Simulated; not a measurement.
# Ir6Co5B2, a composed functional: a self-consistent calculation at fixed positions

Program: an electronic-structure code (development build), plane waves with its own PAW datasets. The cell is a known structure type with other elements put in, at an estimated volume. It was generated, and needn't be a real material.

## Input

Lengths are in Å, energies in eV and positions fractional. Keys for the starting density, mixing and convergence are left out.

```yaml
crystal:
  lattice:
    - [5.81419, 0.0, 0.0]
    - [-2.907095, 5.035238, 0.0]
    - [0.0, 0.0, 4.933816]
  atoms:
    - { symbol: Ir, position: [0.2551, 0.0, 0.2545], spin: 1.0 }
    - { symbol: Ir, position: [0.7449, 0.7449, 0.7455], spin: 1.0 }
    - { symbol: Ir, position: [0.0, 0.2551, 0.2545], spin: 1.0 }
    - { symbol: Ir, position: [0.2551, 0.0, 0.7455], spin: 1.0 }
    - { symbol: Ir, position: [0.7449, 0.7449, 0.2545], spin: 1.0 }
    - { symbol: Ir, position: [0.0, 0.2551, 0.7455], spin: 1.0 }
    - { symbol: Co, position: [0.3333, 0.6667, 0.5], spin: 3.0 }
    - { symbol: Co, position: [0.6667, 0.3333, 0.5], spin: 3.0 }
    - { symbol: Co, position: [0.0, 0.5968, 0.0], spin: 3.0 }
    - { symbol: Co, position: [0.5968, 0.0, 0.0], spin: 3.0 }
    - { symbol: Co, position: [0.4032, 0.4032, 0.0], spin: 3.0 }
    - { symbol: B, position: [0.0, 0.0, 0.0] }
    - { symbol: B, position: [0.0, 0.0, 0.5] }
kpoints:
  mp_grid: { grid: [4, 4, 4], shift: [0.0, 0.0, 0.5] }
magnetization:
  spin_polarized: true
scf:
  occupations: { method: fermi_dirac }
hamiltonian:
  pseudopotentials: { kind: paw }
  xc: { exchange: { pbe: 0.6, b88: 0.4 }, correlation: lyp }
basis:
  ecutwfc: 420
```

## Result

- Free energy: -97566.5997 eV per cell, -7505.1231 eV per atom (its zero depends on the PAW datasets)
- Energy extrapolated to zero smearing: -97566.3609 eV per cell
- Valence electrons: 193
- k-points at the start of the run: 14
- Spin: collinear
- Total spin moment of the cell: about 1.8 μB

Electrons near each atom are the smooth valence density's integral over a sphere (radii in Å: Ir 1.40, Co 1.39, B 1.15). The spheres may overlap, only waves up to 11 Å⁻¹ are summed, and the values aren't ionic charges. The spin moments are the program's own, from other spheres that don't overlap.

| Atom | Electrons | Spin moment, μB |
|---|---|---|
| Ir 1 | 17.17 | 0.02 |
| Ir 2 | 17.17 | 0.02 |
| Ir 3 | 17.17 | 0.02 |
| Ir 4 | 17.17 | 0.02 |
| Ir 5 | 17.17 | 0.02 |
| Ir 6 | 17.17 | 0.02 |
| Co 7 | 16.98 | 0.76 |
| Co 8 | 16.98 | 0.76 |
| Co 9 | 17.58 | 0.07 |
| Co 10 | 17.58 | 0.07 |
| Co 11 | 17.58 | 0.07 |
| B 12 | 5.09 | -0.01 |
| B 13 | 5.24 | 0.00 |

Long-wave Fourier components of the smooth valence density, as its integral over the cell times exp(-iG·r), in electrons:

| h k l | d, Å | Re | Im |
|---|---|---|---|
| 0 1 0 | 5.035 | 5.71 | 0.00 |
| 1 0 0 | 5.035 | 5.71 | 0.00 |
| 1 -1 0 | 5.035 | 5.69 | 0.00 |
| 0 0 1 | 4.934 | 12.7 | 0.00 |
| 0 1 1 | 3.524 | 4.25 | 0.00 |
| 0 1 -1 | 3.524 | 4.25 | 0.00 |
| 1 0 1 | 3.524 | 4.25 | 0.00 |
| 1 0 -1 | 3.524 | 4.25 | 0.00 |
| 1 -1 1 | 3.524 | 4.26 | 0.00 |
| 1 -1 -1 | 3.524 | 4.26 | 0.00 |
| 1 1 0 | 2.907 | -8.86 | -13.8 |
| 1 -2 0 | 2.907 | -8.86 | -13.8 |
| 2 -1 0 | 2.907 | -8.86 | 13.8 |
| 0 2 0 | 2.518 | -6.19 | 0.00 |

This state isn't known to be the ground state.
